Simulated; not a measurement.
# TiC, PBE: a self-consistent calculation at fixed positions

Program: an electronic-structure code (development build), plane waves with its own PAW datasets. The cell matches entry 1011320 of the Crystallography Open Database, at 0.883 times its volume per atom.

## Input

Lengths are in Å, energies in eV and positions fractional. Keys for the starting density, mixing and convergence are left out.

```yaml
crystal:
  lattice:
    - [0.0, 2.206381, 2.206381]
    - [2.206381, 0.0, 2.206381]
    - [2.206381, 2.206381, 0.0]
  atoms:
    - { symbol: Ti, position: [0.5, 0.5, 0.5] }
    - { symbol: C, position: [0.0, 0.0, 0.0] }
kpoints:
  mp_grid: { grid: [7, 7, 7], shift: [0.0, 0.0, 0.0] }
magnetization:
  spin_polarized: false
scf:
  occupations: { method: fermi_dirac }
  lower_state_search: "off"
hamiltonian:
  pseudopotentials: { kind: paw }
  xc: pbe
basis:
  ecutwfc: 420
```

## Result

- Free energy: -2752.2277 eV per cell, -1376.1139 eV per atom (its zero depends on the PAW datasets)
- Energy extrapolated to zero smearing: -2752.2216 eV per cell
- Valence electrons: 16
- k-points at the start of the run: 20
- Spin: not polarised

Electrons near each atom are the smooth valence density's integral over a sphere (radii in Å: Ti 1.40, C 1.06). The spheres may overlap, only waves up to 11 Å⁻¹ are summed, and the values aren't ionic charges.

| Atom | Electrons |
|---|---|
| Ti 1 | 11.31 |
| C 2 | 3.83 |

Long-wave Fourier components of the smooth valence density, as its integral over the cell times exp(-iG·r), in electrons:

| h k l | d, Å | Re | Im |
|---|---|---|---|
| 0 0 1 | 2.548 | -4.33 | 0.00 |
| 0 1 0 | 2.548 | -4.33 | 0.00 |
| 1 0 0 | 2.548 | -4.33 | 0.00 |
| 1 1 1 | 2.548 | -4.33 | 0.00 |
| 0 1 1 | 2.206 | 6.90 | 0.00 |
| 1 0 1 | 2.206 | 6.90 | 0.00 |
| 1 1 0 | 2.206 | 6.90 | 0.00 |
| 1 2 1 | 1.560 | 3.73 | 0.00 |
| 2 1 1 | 1.560 | 3.73 | 0.00 |
| 0 1 -1 | 1.560 | 3.73 | 0.00 |
| 1 0 -1 | 1.560 | 3.73 | 0.00 |
| 1 1 2 | 1.560 | 3.73 | 0.00 |
| 1 -1 0 | 1.560 | 3.73 | 0.00 |
| 0 1 2 | 1.331 | -2.04 | 0.00 |

This state isn't known to be the ground state.
